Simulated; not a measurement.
# Sr4Mg8, PBE: a self-consistent calculation at fixed positions

Program: an electronic-structure code (development build), plane waves with its own PAW datasets. The cell is strained, with displaced atoms. It was generated, and needn't be a real material.

## Input

Lengths are in Å, energies in eV and positions fractional. Keys for the starting density, mixing and convergence are left out.

```yaml
crystal:
  lattice:
    - [6.744948, -0.15455, -0.170665]
    - [-3.506319, 5.750051, 0.147676]
    - [-0.2751, 0.116038, 10.192007]
  atoms:
    - { symbol: Sr, position: [0.356939, 0.724614, 0.061238] }
    - { symbol: Sr, position: [0.644176, 0.308632, 0.551951] }
    - { symbol: Sr, position: [0.314638, 0.678611, 0.454126] }
    - { symbol: Sr, position: [0.691186, 0.298898, 0.940086] }
    - { symbol: Mg, position: [0.006055, 0.026617, 0.013974] }
    - { symbol: Mg, position: [0.016366, 0.002015, 0.505144] }
    - { symbol: Mg, position: [0.847483, 0.70863, 0.258043] }
    - { symbol: Mg, position: [0.159906, 0.841983, 0.744381] }
    - { symbol: Mg, position: [0.351781, 0.203823, 0.272512] }
    - { symbol: Mg, position: [0.209742, 0.365006, 0.742922] }
    - { symbol: Mg, position: [0.825873, 0.17733, 0.255162] }
    - { symbol: Mg, position: [0.729297, 0.853659, 0.752535] }
kpoints:
  mp_grid: { grid: [3, 3, 2], shift: [0.0, 0.0, 0.0] }
magnetization:
  spin_polarized: false
scf:
  occupations: { method: fermi_dirac }
  lower_state_search: "off"
hamiltonian:
  pseudopotentials: { kind: paw }
  xc: pbe
basis:
  ecutwfc: 420
```

## Result

- Free energy: -29567.7426 eV per cell, -2463.9785 eV per atom (its zero depends on the PAW datasets)
- Energy extrapolated to zero smearing: -29567.5773 eV per cell
- Valence electrons: 120
- k-points at the start of the run: 10
- Spin: not polarised

Electrons near each atom are the smooth valence density's integral over a sphere (radii in Å: Sr 1.40, Mg 1.40). The spheres may overlap, only waves up to 11 Å⁻¹ are summed, and the values aren't ionic charges.

| Atom | Electrons |
|---|---|
| Sr 1 | 7.99 |
| Sr 2 | 8.01 |
| Sr 3 | 8.00 |
| Sr 4 | 7.99 |
| Mg 5 | 8.82 |
| Mg 6 | 8.87 |
| Mg 7 | 8.82 |
| Mg 8 | 8.83 |
| Mg 9 | 8.83 |
| Mg 10 | 8.80 |
| Mg 11 | 8.82 |
| Mg 12 | 8.83 |

Long-wave Fourier components of the smooth valence density, as its integral over the cell times exp(-iG·r), in electrons:

| h k l | d, Å | Re | Im |
|---|---|---|---|
| 0 0 1 | 10.180 | -3.25 | -0.17 |
| 1 -1 0 | 5.908 | 10.8 | -0.86 |
| 1 0 0 | 5.676 | 12.1 | -0.36 |
| 0 1 0 | 5.667 | 16.5 | -1.64 |
| 1 -1 -1 | 5.239 | 1.91 | 3.16 |
| 0 0 2 | 5.090 | -11.9 | 0.14 |
| 1 0 -1 | 5.029 | -6.18 | 2.21 |
| 0 1 1 | 4.996 | -4.15 | -0.41 |
| 1 -1 1 | 4.990 | -7.17 | 5.74 |
| 0 1 -1 | 4.909 | 8.19 | 0.73 |
| 1 0 1 | 4.889 | 7.11 | 5.12 |
| 1 -1 -2 | 3.967 | -10.2 | 2.32 |
| 1 0 -2 | 3.853 | -0.14 | -1.18 |
| 0 1 2 | 3.826 | 5.17 | -3.03 |

This state isn't known to be the ground state.
